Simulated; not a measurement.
# Pb4, r2SCAN: a self-consistent calculation at fixed positions

Program: an electronic-structure code (development build), plane waves with its own PAW datasets. The cell is a known structure type with other elements put in, then strained and with its atoms displaced. It was generated, and needn't be a real material.

## Input

Lengths are in Å, energies in eV and positions fractional. Keys for the starting density, mixing and convergence are left out.

```yaml
crystal:
  lattice:
    - [1.75767, 3.047173, -0.00069]
    - [-1.777709, 3.058743, -0.007667]
    - [0.022592, -0.015624, 11.344528]
  atoms:
    - { symbol: Pb, position: [0.972586, 0.015132, 0.988675] }
    - { symbol: Pb, position: [0.036121, 0.969899, 0.498856] }
    - { symbol: Pb, position: [0.309753, 0.357669, 0.751453] }
    - { symbol: Pb, position: [0.630867, 0.681752, 0.243185] }
kpoints:
  mp_grid: { grid: [6, 6, 2], shift: [0.5, 0.5, 0.0] }
magnetization:
  spin_polarized: false
scf:
  occupations: { method: fermi_dirac }
  lower_state_search: "off"
hamiltonian:
  pseudopotentials: { kind: paw }
  xc: r2scan
basis:
  ecutwfc: 500
```

## Result

- Free energy: -47683.4347 eV per cell, -11920.8587 eV per atom (its zero depends on the PAW datasets)
- Energy extrapolated to zero smearing: -47683.4041 eV per cell
- Valence electrons: 56
- k-points at the start of the run: 36
- Spin: not polarised

Electrons near each atom are the smooth valence density's integral over a sphere (radii in Å: Pb 1.40). The spheres may overlap, only waves up to 11 Å⁻¹ are summed, and the values aren't ionic charges.

| Atom | Electrons |
|---|---|
| Pb 1 | 11.98 |
| Pb 2 | 11.96 |
| Pb 3 | 11.99 |
| Pb 4 | 11.96 |

Long-wave Fourier components of the smooth valence density, as its integral over the cell times exp(-iG·r), in electrons:

| h k l | d, Å | Re | Im |
|---|---|---|---|
| 0 0 1 | 11.344 | 0.66 | 0.86 |
| 0 0 2 | 5.672 | -0.07 | 1.02 |
| 0 0 3 | 3.781 | -1.63 | 1.67 |
| 0 1 0 | 3.068 | 7.13 | 1.69 |
| 1 1 0 | 3.053 | 8.48 | -0.11 |
| 1 0 0 | 3.051 | 6.92 | -1.91 |
| 0 1 -1 | 2.965 | -12.6 | -0.76 |
| 0 1 1 | 2.958 | 12.4 | -2.93 |
| 1 1 -1 | 2.950 | 13.0 | 0.97 |
| 1 0 1 | 2.948 | 11.9 | 5.83 |
| 1 1 1 | 2.946 | -13.3 | 0.25 |
| 1 0 -1 | 2.945 | -12.2 | 0.31 |
| 0 0 4 | 2.836 | 27.7 | 3.12 |
| 0 1 -2 | 2.704 | 19.3 | -1.40 |

This state isn't known to be the ground state.
